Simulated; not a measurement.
# Sr2O4, a composed functional: a self-consistent calculation at fixed positions

Program: an electronic-structure code (development build), plane waves with its own PAW datasets. The cell is disordered. It was generated, and needn't be a real material.

## Input

Lengths are in Å, energies in eV and positions fractional. Keys for the starting density, mixing and convergence are left out.

```yaml
crystal:
  lattice:
    - [4.831515, 0.307803, -0.606768]
    - [0.198758, 4.693238, 1.025917]
    - [0.109133, 0.719281, 4.722253]
  atoms:
    - { symbol: Sr, position: [0.163997, 0.82952, 0.064247] }
    - { symbol: Sr, position: [0.593599, 0.147776, 0.538123] }
    - { symbol: O, position: [0.918123, 0.34779, 0.112448] }
    - { symbol: O, position: [0.308756, 0.644298, 0.639349] }
    - { symbol: O, position: [0.007935, 0.462266, 0.563968] }
    - { symbol: O, position: [0.397867, 0.323912, 0.97241] }
kpoints:
  mp_grid: { grid: [4, 4, 4], shift: [0.0, 0.5, 0.0] }
magnetization:
  spin_polarized: false
scf:
  occupations: { method: fermi_dirac }
  lower_state_search: "off"
hamiltonian:
  pseudopotentials: { kind: paw }
  xc: { exchange: r2scan, correlation: pbe }
basis:
  ecutwfc: 500
```

## Result

- Free energy: -9378.0060 eV per cell, -1563.0010 eV per atom (its zero depends on the PAW datasets)
- Energy extrapolated to zero smearing: -9377.9388 eV per cell
- Valence electrons: 44
- k-points at the start of the run: 32
- Spin: not polarised

Electrons near each atom are the smooth valence density's integral over a sphere (radii in Å: Sr 1.40, O 0.95). The spheres may overlap, only waves up to 11 Å⁻¹ are summed, and the values aren't ionic charges.

| Atom | Electrons |
|---|---|
| Sr 1 | 8.02 |
| Sr 2 | 7.98 |
| O 3 | 5.42 |
| O 4 | 5.46 |
| O 5 | 5.39 |
| O 6 | 5.47 |

Long-wave Fourier components of the smooth valence density, as its integral over the cell times exp(-iG·r), in electrons:

| h k l | d, Å | Re | Im |
|---|---|---|---|
| 1 0 0 | 4.826 | 1.88 | -7.93 |
| 0 1 0 | 4.457 | -6.98 | -5.96 |
| 0 0 1 | 4.424 | 0.81 | 2.39 |
| 0 1 1 | 3.950 | -0.21 | -2.75 |
| 1 0 -1 | 3.489 | 0.01 | 0.03 |
| 1 1 0 | 3.483 | 3.62 | 5.78 |
| 1 -1 0 | 3.099 | -13.8 | -0.94 |
| 1 0 1 | 3.073 | 5.42 | -9.18 |
| 1 -1 -1 | 3.072 | 11.3 | -6.24 |
| 1 1 1 | 3.042 | -0.36 | -3.76 |
| 0 1 -1 | 2.684 | 2.55 | 1.14 |
| 1 1 -1 | 2.508 | 8.04 | -2.53 |
| 2 0 0 | 2.413 | 3.61 | 2.60 |
| 0 2 1 | 2.372 | -0.59 | 13.1 |

This state isn't known to be the ground state.
